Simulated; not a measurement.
# Cu3O3, HSE06: a self-consistent calculation at fixed positions

Program: an electronic-structure code (development build), plane waves with its own PAW datasets. The cell is a known structure type with other elements put in, at an estimated volume. It was generated, and needn't be a real material.

## Input

Lengths are in Å, energies in eV and positions fractional. Keys for the starting density, mixing and convergence are left out.

```yaml
crystal:
  lattice:
    - [4.065329, 0.0, 0.0]
    - [0.0, 4.065329, 0.0]
    - [0.0, 0.0, 4.065329]
  atoms:
    - { symbol: Cu, position: [0.0, 0.5, 0.5], spin: 1.0 }
    - { symbol: Cu, position: [0.5, 0.0, 0.5], spin: 1.0 }
    - { symbol: Cu, position: [0.5, 0.5, 0.0], spin: 1.0 }
    - { symbol: O, position: [0.5, 0.0, 0.0], spin: 0.0 }
    - { symbol: O, position: [0.0, 0.5, 0.0], spin: 0.0 }
    - { symbol: O, position: [0.0, 0.0, 0.5], spin: 0.0 }
kpoints:
  mp_grid: { grid: [5, 5, 5], shift: [0, 0, 0] }
magnetization:
  spin_polarized: true
scf:
  occupations: { method: fermi_dirac }
hamiltonian:
  pseudopotentials: { kind: paw }
  xc: hse06
basis:
  ecutwfc: 420
```

## Result

- Free energy: -21567.0612 eV per cell, -3594.5102 eV per atom (its zero depends on the PAW datasets)
- Energy extrapolated to zero smearing: -21567.0520 eV per cell
- Valence electrons: 75
- k-points at the start of the run: 10
- Spin: collinear
- Total spin moment of the cell: about 3.0 μB

Electrons near each atom are the smooth valence density's integral over a sphere (radii in Å: Cu 1.40, O 0.95). The spheres may overlap, only waves up to 11 Å⁻¹ are summed, and the values aren't ionic charges. The spin moments are the program's own, from other spheres that don't overlap.

| Atom | Electrons | Spin moment, μB |
|---|---|---|
| Cu 1 | 18.47 | 0.69 |
| Cu 2 | 18.47 | 0.69 |
| Cu 3 | 18.47 | 0.69 |
| O 4 | 5.67 | 0.32 |
| O 5 | 5.67 | 0.32 |
| O 6 | 5.67 | 0.32 |

Long-wave Fourier components of the smooth valence density, as its integral over the cell times exp(-iG·r), in electrons:

| h k l | d, Å | Re | Im |
|---|---|---|---|
| 0 0 1 | 4.065 | -10.6 | 0.00 |
| 0 1 0 | 4.065 | -10.6 | 0.00 |
| 1 0 0 | 4.065 | -10.6 | 0.00 |
| 0 1 1 | 2.875 | -18.4 | 0.00 |
| 0 1 -1 | 2.875 | -18.4 | 0.00 |
| 1 0 1 | 2.875 | -18.4 | 0.00 |
| 1 0 -1 | 2.875 | -18.4 | 0.00 |
| 1 1 0 | 2.875 | -18.4 | 0.00 |
| 1 -1 0 | 2.875 | -18.4 | 0.00 |
| 1 1 1 | 2.347 | 27.2 | 0.00 |
| 1 1 -1 | 2.347 | 27.2 | 0.00 |
| 1 -1 1 | 2.347 | 27.2 | 0.00 |
| 1 -1 -1 | 2.347 | 27.2 | 0.00 |
| 0 0 2 | 2.033 | 43.7 | 0.00 |

This state isn't known to be the ground state.
